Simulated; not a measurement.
# Sn2Au2Mg2, HSE06: a self-consistent calculation at fixed positions

Program: an electronic-structure code (development build), plane waves with its own PAW datasets. The cell is strained, with displaced atoms. It was generated, and needn't be a real material.

## Input

Lengths are in Å, energies in eV and positions fractional. Keys for the starting density, mixing and convergence are left out.

```yaml
crystal:
  lattice:
    - [-3.331819, 6.405718, 3.480875]
    - [3.224701, 0.082521, 3.208716]
    - [3.250329, 3.133668, 0.056893]
  atoms:
    - { symbol: Sn, position: [0.987889, 0.969865, 0.978926] }
    - { symbol: Sn, position: [0.477439, 0.525387, 0.030032] }
    - { symbol: Au, position: [0.130256, 0.433029, 0.168912] }
    - { symbol: Au, position: [0.630569, 0.876027, 0.251611] }
    - { symbol: Mg, position: [0.237724, 0.737824, 0.488315] }
    - { symbol: Mg, position: [0.733696, 0.281772, 0.487765] }
kpoints:
  mp_grid: { grid: [1, 3, 3], shift: [0, 0, 0] }
magnetization:
  spin_polarized: false
scf:
  occupations: { method: fermi_dirac, width: 0.0583 }
hamiltonian:
  pseudopotentials: { kind: paw }
  xc: hse06
basis:
  ecutwfc: 420
```

## Result

The hybrid ran on the mesh above. Its free energy and density were then corrected to a 3×5×5 mesh, by adding the change that a PBE run showed between the two meshes.

- Free energy: -42211.3851 eV per cell, -7035.2308 eV per atom (its zero depends on the PAW datasets)
- Valence electrons: 86
- k-points at the start of the run: 5
- Spin: not polarised

Electrons near each atom are the smooth valence density's integral over a sphere (radii in Å: Sn 1.40, Au 1.40, Mg 1.40). The spheres may overlap, only waves up to 11 Å⁻¹ are summed, and the values aren't ionic charges.

| Atom | Electrons |
|---|---|
| Sn 1 | 12.34 |
| Sn 2 | 12.28 |
| Au 3 | 18.13 |
| Au 4 | 18.04 |
| Mg 5 | 9.02 |
| Mg 6 | 8.99 |

Long-wave Fourier components of the smooth valence density, as its integral over the cell times exp(-iG·r), in electrons:

| h k l | d, Å | Re | Im |
|---|---|---|---|
| 1 0 0 | 7.664 | -0.12 | -0.82 |
| 0 1 1 | 3.908 | 0.73 | 4.78 |
| 2 0 0 | 3.832 | 1.71 | -26.5 |
| 0 1 0 | 3.817 | -5.05 | 7.65 |
| 1 0 1 | 3.754 | 6.07 | -1.37 |
| 1 1 1 | 3.750 | 2.19 | 27.7 |
| 0 0 1 | 3.658 | 9.93 | -27.1 |
| 1 -1 0 | 3.621 | -0.62 | 25.7 |
| 1 -1 -1 | 3.264 | 5.62 | 5.58 |
| 1 1 0 | 3.243 | 7.50 | 7.91 |
| 2 0 1 | 3.143 | 7.29 | 2.55 |
| 2 1 1 | 3.005 | -3.75 | 5.32 |
| 1 0 -1 | 2.981 | 3.44 | -8.37 |
| 2 -1 0 | 2.912 | -0.30 | -0.54 |

This state isn't known to be the ground state.
